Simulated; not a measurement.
# Sr2GaTaO6, a composed functional: a self-consistent calculation at fixed positions

Program: an electronic-structure code (development build), plane waves with its own PAW datasets. The cell matches entry 2100516 of the Crystallography Open Database, at 0.970 times its volume per atom.

## Input

Lengths are in Å, energies in eV and positions fractional. Keys for the starting density, mixing and convergence are left out.

```yaml
crystal:
  lattice:
    - [0.0, 5.519489, 0.0]
    - [5.519489, 0.0, 0.0]
    - [2.759745, 2.759745, -3.907864]
  atoms:
    - { symbol: Sr, position: [0.75, 0.25, 0.5] }
    - { symbol: Sr, position: [0.25, 0.75, 0.5] }
    - { symbol: Ga, position: [0.0, 0.0, 0.0] }
    - { symbol: Ta, position: [0.5, 0.5, 0.0] }
    - { symbol: O, position: [0.2499, 0.2499, 0.5002] }
    - { symbol: O, position: [0.7501, 0.7501, 0.4998] }
    - { symbol: O, position: [0.2327, 0.2671, 0.0] }
    - { symbol: O, position: [0.2671, 0.7673, 0.0] }
    - { symbol: O, position: [0.7673, 0.7329, 0.0] }
    - { symbol: O, position: [0.7329, 0.2327, 0.0] }
kpoints:
  mp_grid: { grid: [4, 4, 5], shift: [0.0, 0.0, 0.5] }
magnetization:
  spin_polarized: false
scf:
  occupations: { method: methfessel_paxton, width: 0.0286 }
  lower_state_search: "off"
hamiltonian:
  pseudopotentials: { kind: paw }
  xc: { exchange: r2scan, correlation: pbesol }
basis:
  ecutwfc: 500
```

## Result

- Free energy: -24310.9326 eV per cell, -2431.0933 eV per atom (its zero depends on the PAW datasets)
- Energy extrapolated to zero smearing: -24310.9326 eV per cell
- Valence electrons: 82
- k-points at the start of the run: 42
- Spin: not polarised

Electrons near each atom are the smooth valence density's integral over a sphere (radii in Å: Sr 1.40, Ga 1.40, Ta 1.40, O 0.95). The spheres may overlap, only waves up to 11 Å⁻¹ are summed, and the values aren't ionic charges.

| Atom | Electrons |
|---|---|
| Sr 1 | 8.04 |
| Sr 2 | 8.04 |
| Ga 3 | 13.13 |
| Ta 4 | 12.18 |
| O 5 | 5.85 |
| O 6 | 5.85 |
| O 7 | 5.85 |
| O 8 | 5.85 |
| O 9 | 5.85 |
| O 10 | 5.85 |

Long-wave Fourier components of the smooth valence density, as the integral over the cell of the density times exp(-iG·r), in electrons:

| h k l | d, Å | Re | Im |
|---|---|---|---|
| 0 1 1 | 4.509 | 1.58 | 0.00 |
| 1 0 1 | 4.509 | 1.58 | 0.00 |
| 0 1 0 | 4.509 | 1.58 | 0.00 |
| 1 0 0 | 4.509 | 1.58 | 0.00 |
| 0 0 1 | 3.908 | 16.6 | 0.00 |
| 1 1 1 | 3.903 | 16.4 | 0.00 |
| 1 -1 0 | 3.903 | 16.4 | 0.00 |
| 1 1 0 | 2.761 | 13.9 | 0.00 |
| 1 1 2 | 2.761 | 13.9 | 0.00 |
| 1 -1 1 | 2.761 | 13.9 | 0.00 |
| 1 -1 -1 | 2.761 | 13.9 | 0.00 |
| 0 2 1 | 2.760 | 14.5 | 0.00 |
| 2 0 1 | 2.760 | 14.5 | 0.00 |
| 0 1 -1 | 2.356 | 3.19 | 0.00 |

This state isn't known to be the ground state.
